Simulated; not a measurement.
# CsBi, PBE with spin-orbit coupling: a self-consistent calculation at fixed positions

Program: an electronic-structure code (development build), plane waves with its own PAW datasets. The cell is a known structure type with other elements put in, at an estimated volume. It was generated, and needn't be a real material.

## Input

Lengths are in Å, energies in eV and positions fractional. Keys for the starting density, mixing and convergence are left out.

```yaml
crystal:
  lattice:
    - [4.214387, 0.0, 0.0]
    - [0.0, 4.214387, 0.0]
    - [0.0, 0.0, 4.214387]
  atoms:
    - { symbol: Cs, position: [0.0, 0.0, 0.0] }
    - { symbol: Bi, position: [0.5, 0.5, 0.5] }
kpoints:
  mp_grid: { grid: [4, 4, 4], shift: [0.5, 0.5, 0.5] }
magnetization:
  noncollinear: true
  spin_orbit: true
scf:
  occupations: { method: methfessel_paxton, width: 0.0569 }
hamiltonian:
  pseudopotentials: { kind: paw_fr }
  xc: pbe
basis:
  ecutwfc: 420
```

## Result

- Free energy: -18113.5140 eV per cell, -9056.7570 eV per atom (its zero depends on the PAW datasets)
- Energy extrapolated to zero smearing: -18113.5140 eV per cell
- Valence electrons: 24
- k-points at the start of the run: 4
- Spin: spinor wavefunctions, with every site's spin moment under 0.01 μB

Electrons near each atom are the smooth valence density's integral over a sphere (radii in Å: Cs 1.40, Bi 1.40). The spheres may overlap, only waves up to 11 Å⁻¹ are summed, and the values aren't ionic charges.

| Atom | Electrons |
|---|---|
| Cs 1 | 6.74 |
| Bi 2 | 12.91 |

Long-wave Fourier components of the smooth valence density, as its integral over the cell times exp(-iG·r), in electrons:

| h k l | d, Å | Re | Im |
|---|---|---|---|
| 0 0 1 | 4.214 | -5.68 | 0.00 |
| 0 1 0 | 4.214 | -5.68 | 0.00 |
| 1 0 0 | 4.214 | -5.68 | 0.00 |
| 0 1 1 | 2.980 | 10.8 | 0.00 |
| 0 1 -1 | 2.980 | 10.8 | 0.00 |
| 1 0 1 | 2.980 | 10.8 | 0.00 |
| 1 0 -1 | 2.980 | 10.8 | 0.00 |
| 1 1 0 | 2.980 | 10.8 | 0.00 |
| 1 -1 0 | 2.980 | 10.8 | 0.00 |
| 1 1 1 | 2.433 | -4.28 | 0.00 |
| 1 1 -1 | 2.433 | -4.28 | 0.00 |
| 1 -1 1 | 2.433 | -4.28 | 0.00 |
| 1 -1 -1 | 2.433 | -4.28 | 0.00 |
| 0 0 2 | 2.107 | 5.68 | 0.00 |

This state isn't known to be the ground state.
